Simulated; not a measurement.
# Co2Mn4O8, PBE: a self-consistent calculation at fixed positions

Program: an electronic-structure code (development build), plane waves with its own PAW datasets. The cell is a known structure type with other elements put in, at an estimated volume. It was generated, and needn't be a real material.

## Input

Lengths are in Å, energies in eV and positions fractional. Keys for the starting density, mixing and convergence are left out.

```yaml
crystal:
  lattice:
    - [0.0, 4.14009872, 4.14009872]
    - [4.14009872, 0.0, 4.14009872]
    - [4.14009872, 4.14009872, 0.0]
  atoms:
    - { symbol: Co, position: [0.0, 0.0, 0.0], spin: 3.0 }
    - { symbol: Co, position: [0.25, 0.25, 0.25], spin: 3.0 }
    - { symbol: Mn, position: [0.625, 0.625, 0.625], spin: 4.5 }
    - { symbol: Mn, position: [0.125, 0.625, 0.625], spin: 4.5 }
    - { symbol: Mn, position: [0.625, 0.625, 0.125], spin: 4.5 }
    - { symbol: Mn, position: [0.625, 0.125, 0.625], spin: 4.5 }
    - { symbol: O, position: [0.385, 0.385, 0.385], spin: 0.0 }
    - { symbol: O, position: [0.405, 0.865, 0.865], spin: 0.0 }
    - { symbol: O, position: [0.385, 0.385, 0.845], spin: 0.0 }
    - { symbol: O, position: [0.865, 0.405, 0.865], spin: 0.0 }
    - { symbol: O, position: [0.845, 0.385, 0.385], spin: 0.0 }
    - { symbol: O, position: [0.865, 0.865, 0.865], spin: 0.0 }
    - { symbol: O, position: [0.385, 0.845, 0.385], spin: 0.0 }
    - { symbol: O, position: [0.865, 0.865, 0.405], spin: 0.0 }
kpoints:
  mp_grid: { grid: [4, 4, 4], shift: [0.0, 0.0, 0.0] }
magnetization:
  spin_polarized: true
scf:
  occupations: { method: fermi_dirac, width: 0.0173 }
hamiltonian:
  pseudopotentials: { kind: paw }
  xc: pbe
basis:
  ecutwfc: 420
```

## Result

- Free energy: -30387.0941 eV per cell, -2170.5067 eV per atom (its zero depends on the PAW datasets)
- Energy extrapolated to zero smearing: -30387.0893 eV per cell
- Valence electrons: 142
- k-points at the start of the run: 8
- Spin: collinear
- Total spin moment of the cell: about 9.3 μB

Electrons near each atom are the smooth valence density's integral over a sphere (radii in Å: Co 1.39, Mn 1.40, O 0.95). The spheres may overlap, only waves up to 11 Å⁻¹ are summed, and the values aren't ionic charges. The spin moments are the program's own, from other spheres that don't overlap.

| Atom | Electrons | Spin moment, μB |
|---|---|---|
| Co 1 | 16.93 | -2.13 |
| Co 2 | 16.93 | -2.13 |
| Mn 3 | 15.17 | 3.08 |
| Mn 4 | 15.17 | 3.08 |
| Mn 5 | 15.17 | 3.08 |
| Mn 6 | 15.17 | 3.08 |
| O 7 | 5.73 | -0.02 |
| O 8 | 5.73 | -0.02 |
| O 9 | 5.73 | -0.02 |
| O 10 | 5.73 | -0.02 |
| O 11 | 5.73 | -0.02 |
| O 12 | 5.73 | -0.02 |
| O 13 | 5.73 | -0.02 |
| O 14 | 5.73 | -0.02 |

Long-wave Fourier components of the smooth valence density, as its integral over the cell times exp(-iG·r), in electrons:

| h k l | d, Å | Re | Im |
|---|---|---|---|
| 0 0 1 | 4.781 | -5.89 | 5.89 |
| 0 1 0 | 4.781 | -5.89 | 5.89 |
| 1 0 0 | 4.781 | -5.89 | 5.89 |
| 1 1 1 | 4.781 | -5.89 | -5.89 |
| 0 1 -1 | 2.928 | 25.2 | 0.00 |
| 1 0 -1 | 2.928 | 25.2 | 0.00 |
| 1 1 2 | 2.928 | 25.2 | 0.00 |
| 1 2 1 | 2.928 | 25.2 | 0.00 |
| 1 -1 0 | 2.928 | 25.2 | 0.00 |
| 2 1 1 | 2.928 | 25.2 | 0.00 |
| 0 1 2 | 2.497 | 23.5 | 23.5 |
| 0 2 1 | 2.497 | 23.5 | 23.5 |
| 1 0 2 | 2.497 | 23.5 | 23.5 |
| 1 1 -1 | 2.497 | 23.5 | -23.5 |

This state isn't known to be the ground state.
